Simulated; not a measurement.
# Pt4Eu4B4, a composed functional: a self-consistent calculation at fixed positions

Program: an electronic-structure code (development build), plane waves with its own PAW datasets. The cell is a known structure type with other elements put in, then strained and with its atoms displaced. It was generated, and needn't be a real material.

## Input

Lengths are in Å, energies in eV and positions fractional. Keys for the starting density, mixing and convergence are left out.

```yaml
crystal:
  lattice:
    - [6.013779, 0.029368, 0.057112]
    - [0.029368, 5.965521, -0.001896]
    - [0.057112, -0.001896, 6.010634]
  atoms:
    - { symbol: Pt, position: [0.414052, 0.413832, 0.416095] }
    - { symbol: Pt, position: [0.08496, 0.5894, 0.921255] }
    - { symbol: Pt, position: [0.917898, 0.074774, 0.577713] }
    - { symbol: Pt, position: [0.574827, 0.916805, 0.08435] }
    - { symbol: Eu, position: [0.131954, 0.129531, 0.137179] }
    - { symbol: Eu, position: [0.371362, 0.868082, 0.631342] }
    - { symbol: Eu, position: [0.63034, 0.369631, 0.858347] }
    - { symbol: Eu, position: [0.867432, 0.6297, 0.361653] }
    - { symbol: B, position: [0.837007, 0.830009, 0.83795] }
    - { symbol: B, position: [0.671959, 0.166041, 0.333859] }
    - { symbol: B, position: [0.336055, 0.667737, 0.159582] }
    - { symbol: B, position: [0.1672, 0.332387, 0.668396] }
kpoints:
  mp_grid: { grid: [3, 3, 3], shift: [0.5, 0.0, 0.5] }
magnetization:
  spin_polarized: false
scf:
  occupations: { method: fermi_dirac }
  lower_state_search: "off"
hamiltonian:
  pseudopotentials: { kind: paw }
  xc:
    exchange: { pbe: { weight: 1.0, kappa: 0.726, mu: 0.1869 } }
    correlation: lyp
basis:
  ecutwfc: 420
```

## Result

- Free energy: -85297.5434 eV per cell, -7108.1286 eV per atom (its zero depends on the PAW datasets)
- Energy extrapolated to zero smearing: -85296.2483 eV per cell
- Valence electrons: 152
- k-points at the start of the run: 14
- Spin: not polarised

Electrons near each atom are the smooth valence density's integral over a sphere (radii in Å: Pt 1.40, Eu 1.40, B 1.15). The spheres may overlap, only waves up to 11 Å⁻¹ are summed, and the values aren't ionic charges.

| Atom | Electrons |
|---|---|
| Pt 1 | 17.23 |
| Pt 2 | 17.26 |
| Pt 3 | 17.22 |
| Pt 4 | 17.24 |
| Eu 5 | 14.81 |
| Eu 6 | 14.79 |
| Eu 7 | 14.78 |
| Eu 8 | 14.80 |
| B 9 | 2.81 |
| B 10 | 2.79 |
| B 11 | 2.84 |
| B 12 | 2.76 |

Long-wave Fourier components of the smooth valence density, as its integral over the cell times exp(-iG·r), in electrons:

| h k l | d, Å | Re | Im |
|---|---|---|---|
| 1 0 0 | 6.013 | -0.58 | -1.04 |
| 0 0 1 | 6.010 | -0.52 | -1.15 |
| 0 1 0 | 5.965 | 0.77 | 1.14 |
| 1 0 1 | 4.292 | -0.52 | 0.76 |
| 1 1 0 | 4.256 | 0.17 | 3.10 |
| 0 1 -1 | 4.235 | -0.35 | 4.72 |
| 0 1 1 | 4.232 | -0.93 | 4.04 |
| 1 -1 0 | 4.214 | 0.25 | 1.74 |
| 1 0 -1 | 4.211 | 0.50 | -2.40 |
| 1 1 1 | 3.494 | -18.5 | 19.4 |
| 1 -1 1 | 3.473 | -18.4 | -18.9 |
| 1 1 -1 | 3.452 | -16.8 | -20.0 |
| 1 -1 -1 | 3.428 | -19.2 | 17.7 |
| 2 0 0 | 3.006 | 16.8 | 0.75 |

This state isn't known to be the ground state.
